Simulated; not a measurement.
# Cu2O4H4, PBE: a self-consistent calculation at fixed positions

Program: an electronic-structure code (development build), plane waves with its own PAW datasets. The cell matches entry 9007849 of the Crystallography Open Database, at 0.991 times its volume per atom.

## Input

Lengths are in Å, energies in eV and positions fractional. Keys for the starting density, mixing and convergence are left out.

```yaml
crystal:
  lattice:
    - [2.937771, 0.0, 0.0]
    - [1.468885, -5.279734, 0.0]
    - [0.0, 0.0, -5.239761]
  atoms:
    - { symbol: Cu, position: [0.182, 0.636, 0.75] }
    - { symbol: Cu, position: [0.818, 0.364, 0.25] }
    - { symbol: O, position: [0.5583, 0.8834, 0.7466] }
    - { symbol: O, position: [0.4417, 0.1166, 0.2466] }
    - { symbol: O, position: [0.7994, 0.4012, 0.8033] }
    - { symbol: O, position: [0.2006, 0.5988, 0.3033] }
    - { symbol: H, position: [0.5058, 0.9884, 0.5882] }
    - { symbol: H, position: [0.4942, 0.0116, 0.0882] }
    - { symbol: H, position: [0.9001, 0.1998, 0.8086] }
    - { symbol: H, position: [0.0999, 0.8002, 0.3086] }
kpoints:
  mp_grid: { grid: [6, 4, 4], shift: [0.5, 0.0, 0.5] }
magnetization:
  spin_polarized: false
scf:
  occupations: { method: fermi_dirac }
  lower_state_search: "off"
hamiltonian:
  pseudopotentials: { kind: paw }
  xc: pbe
basis:
  ecutwfc: 420
```

## Result

- Free energy: -15580.5528 eV per cell, -1558.0553 eV per atom (its zero depends on the PAW datasets)
- Energy extrapolated to zero smearing: -15580.4902 eV per cell
- Valence electrons: 66
- k-points at the start of the run: 24
- Spin: not polarised

Electrons near each atom are the smooth valence density's integral over a sphere (radii in Å: Cu 1.40, O 0.95, H 0.66). The spheres may overlap, only waves up to 11 Å⁻¹ are summed, and the values aren't ionic charges.

| Atom | Electrons |
|---|---|
| Cu 1 | 18.99 |
| Cu 2 | 18.99 |
| O 3 | 5.82 |
| O 4 | 5.82 |
| O 5 | 5.75 |
| O 6 | 5.75 |
| H 7 | 0.98 |
| H 8 | 0.98 |
| H 9 | 0.83 |
| H 10 | 0.83 |

Long-wave Fourier components of the smooth valence density, as its integral over the cell times exp(-iG·r), in electrons:

| h k l | d, Å | Re | Im |
|---|---|---|---|
| 0 1 0 | 5.280 | -21.3 | 0.00 |
| 0 1 1 | 3.719 | -23.8 | -2.58 |
| 0 1 -1 | 3.719 | 23.8 | -2.58 |
| 1 0 0 | 2.830 | 6.06 | 0.00 |
| 1 1 0 | 2.830 | 6.06 | 0.00 |
| 0 2 0 | 2.640 | -0.08 | 0.00 |
| 0 0 2 | 2.620 | -41.7 | 4.41 |
| 1 0 1 | 2.490 | 13.8 | 2.47 |
| 1 0 -1 | 2.490 | -13.8 | 2.47 |
| 1 1 1 | 2.490 | -13.8 | -2.47 |
| 1 1 -1 | 2.490 | 13.8 | -2.47 |
| 0 2 1 | 2.358 | 11.7 | 1.85 |
| 0 2 -1 | 2.358 | -11.7 | 1.85 |
| 0 1 2 | 2.347 | 15.9 | -4.38 |

This state isn't known to be the ground state.
